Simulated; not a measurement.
# F5SFeMg, PBE +U with spin-orbit coupling: a self-consistent calculation at fixed positions

Program: an electronic-structure code (development build), plane waves with its own PAW datasets. The cell is a crystal's, with a point defect. It was generated, and needn't be a real material.

## Input

Lengths are in Å, energies in eV and positions fractional. Keys for the starting density, mixing and convergence are left out.

```yaml
crystal:
  lattice:
    - [5.194314, 0.072364, -0.032647]
    - [-2.534488, 4.505295, -0.132145]
    - [-2.605306, 1.325151, 4.640164]
  atoms:
    - { symbol: F, position: [0.420827, 0.991359, 0.254935] }
    - { symbol: F, position: [0.009574, 0.18759, 0.236325] }
    - { symbol: F, position: [0.808312, 0.583557, 0.240316] }
    - { symbol: F, position: [0.590652, 0.028293, 0.751816] }
    - { symbol: S, position: [0.985765, 0.807683, 0.757025] }
    - { symbol: F, position: [0.184623, 0.421316, 0.744792] }
    - { symbol: Fe, position: [0.500077, 0.494431, 0.500386], spin: 4, spin_axis: [-0.47507, 0.24164, 0.84612] }
    - { symbol: Mg, position: [0.001168, 0.988219, 0.998607] }
kpoints:
  mp_grid: { grid: [4, 4, 4], shift: [0.5, 0.0, 0.0] }
magnetization:
  noncollinear: true
  spin_orbit: true
scf:
  occupations: { method: fermi_dirac }
hamiltonian:
  pseudopotentials: { kind: paw_fr }
  xc: pbe
  hubbard:
    projectors: all-electron-ortho-atomic
    sites: [{ species: Fe, l: d, u_eff: 2.56 }]
total_charge: 1
basis:
  ecutwfc: 420
```

## Result

- Free energy: -11345.4694 eV per cell, -1418.1837 eV per atom (its zero depends on the PAW datasets)
- Energy extrapolated to zero smearing: -11345.3801 eV per cell
- Valence electrons: 66
- k-points at the start of the run: 64
- Spin: spinor wavefunctions
- Total spin moment of the cell: about (1.1, -1.6, 1.6) μB

Electrons near each atom are the smooth valence density's integral over a sphere (radii in Å: F 0.96, S 1.32, Fe 1.40, Mg 1.40). The spheres may overlap, only waves up to 11 Å⁻¹ are summed, and the values aren't ionic charges. The spin moments are the program's own, under a smooth weight round each atom that overlaps its neighbours', so an atom can show some of a neighbour's spin and they needn't add up to the total.

| Atom | Electrons | Spin moment (x, y, z), μB |
|---|---|---|
| F 1 | 6.54 | -0.08, 0.08, -0.11 |
| F 2 | 6.56 | -0.03, 0.03, -0.04 |
| F 3 | 6.53 | -0.03, 0.03, -0.03 |
| F 4 | 6.56 | -0.04, 0.05, -0.06 |
| S 5 | 4.95 | -0.37, 0.50, -0.53 |
| F 6 | 6.53 | -0.04, 0.06, -0.05 |
| Fe 7 | 14.31 | 1.78, -2.44, 2.52 |
| Mg 8 | 10.42 | -0.05, 0.07, -0.07 |

Eigenvalues of the Hubbard occupation matrices (spin and orbital together):

- Fe 7 3d: 0.04 0.07 0.09 0.21 0.39 0.98 0.99 0.99 0.99 0.99

Long-wave Fourier components of the smooth valence density, as its integral over the cell times exp(-iG·r), in electrons:

| h k l | d, Å | Re | Im |
|---|---|---|---|
| 0 0 1 | 4.666 | -4.09 | -2.23 |
| 0 1 0 | 4.397 | 0.48 | -2.65 |
| 1 0 0 | 4.282 | -0.74 | 0.55 |
| 1 -1 -1 | 4.217 | 4.24 | 1.15 |
| 1 0 -1 | 3.897 | 16.6 | 2.67 |
| 1 -1 0 | 3.796 | 14.5 | 1.07 |
| 0 1 1 | 3.697 | 18.4 | -0.43 |
| 0 1 -1 | 2.861 | 18.4 | 2.13 |
| 1 -1 -2 | 2.722 | 21.5 | -2.78 |
| 1 0 1 | 2.721 | 21.6 | -2.27 |
| 1 1 0 | 2.643 | 3.24 | -1.50 |
| 2 -1 -1 | 2.596 | 5.79 | 0.49 |
| 1 -2 -1 | 2.582 | 6.22 | -3.31 |
| 1 0 -2 | 2.432 | -5.38 | 0.76 |

This state isn't known to be the ground state.
